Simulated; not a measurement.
# Ba2CuBrO2, LDA +U: a self-consistent calculation at fixed positions

Program: an electronic-structure code (development build), plane waves with its own PAW datasets. The cell is strained, with displaced atoms. It was generated, and needn't be a real material.

## Input

Lengths are in Å, energies in eV and positions fractional. Keys for the starting density, mixing and convergence are left out.

```yaml
crystal:
  lattice:
    - [4.195016, 0.055096, -0.005846]
    - [-2.049794, 3.678882, 0.012038]
    - [-2.094993, 1.232037, 9.77073]
  atoms:
    - { symbol: Ba, position: [0.750745, 0.257159, 0.246447] }
    - { symbol: Ba, position: [0.254986, 0.765745, 0.757234] }
    - { symbol: Cu, position: [0.50311, 0.49572, 0.501907] }
    - { symbol: Br, position: [0.999557, 0.001962, 0.997407] }
    - { symbol: O, position: [0.424682, 0.550073, 0.311566] }
    - { symbol: O, position: [0.560248, 0.446885, 0.679934] }
kpoints:
  mp_grid: { grid: [5, 5, 2], shift: [0.5, 0.0, 0.0] }
magnetization:
  spin_polarized: false
scf:
  occupations: { method: cold, width: 0.0645 }
hamiltonian:
  pseudopotentials: { kind: paw }
  xc: lda
  hubbard:
    projectors: all-electron-atomic
    sites: [{ species: Cu, l: d, u_eff: 2.31 }]
basis:
  ecutwfc: 420
```

## Result

- Free energy: -21926.3554 eV per cell, -3654.3926 eV per atom (its zero depends on the PAW datasets)
- Energy extrapolated to zero smearing: -21926.3554 eV per cell
- Valence electrons: 58
- k-points at the start of the run: 26
- Spin: not polarised

Electrons near each atom are the smooth valence density's integral over a sphere (radii in Å: Ba 1.40, Cu 1.40, Br 1.40, O 0.95). The spheres may overlap, only waves up to 11 Å⁻¹ are summed, and the values aren't ionic charges.

| Atom | Electrons |
|---|---|
| Ba 1 | 7.41 |
| Ba 2 | 7.39 |
| Cu 3 | 19.26 |
| Br 4 | 6.10 |
| O 5 | 5.62 |
| O 6 | 5.67 |

Eigenvalues of the Hubbard occupation matrices (for one spin):

- Cu 3 3d: 0.90 0.99 0.99 1.00 1.00

Long-wave Fourier components of the smooth valence density, as its integral over the cell times exp(-iG·r), in electrons:

| h k l | d, Å | Re | Im |
|---|---|---|---|
| 0 0 1 | 9.765 | -16.1 | 0.18 |
| 0 0 2 | 4.882 | 1.85 | -0.34 |
| 0 1 0 | 3.674 | -21.2 | -0.59 |
| 1 0 0 | 3.662 | -21.2 | -0.12 |
| 0 1 1 | 3.596 | 17.1 | 1.26 |
| 1 -1 -1 | 3.585 | -21.5 | 0.40 |
| 1 0 -1 | 3.579 | 17.7 | 0.03 |
| 1 -1 0 | 3.501 | 17.5 | -0.86 |
| 0 1 -1 | 3.300 | 27.5 | -0.01 |
| 1 0 1 | 3.296 | 26.5 | -0.65 |
| 0 0 3 | 3.255 | -3.53 | 1.48 |
| 1 -1 -2 | 3.244 | 26.2 | 0.20 |
| 0 1 2 | 3.139 | -8.56 | 0.34 |
| 1 0 -2 | 3.123 | -9.14 | -0.18 |

This state isn't known to be the ground state.
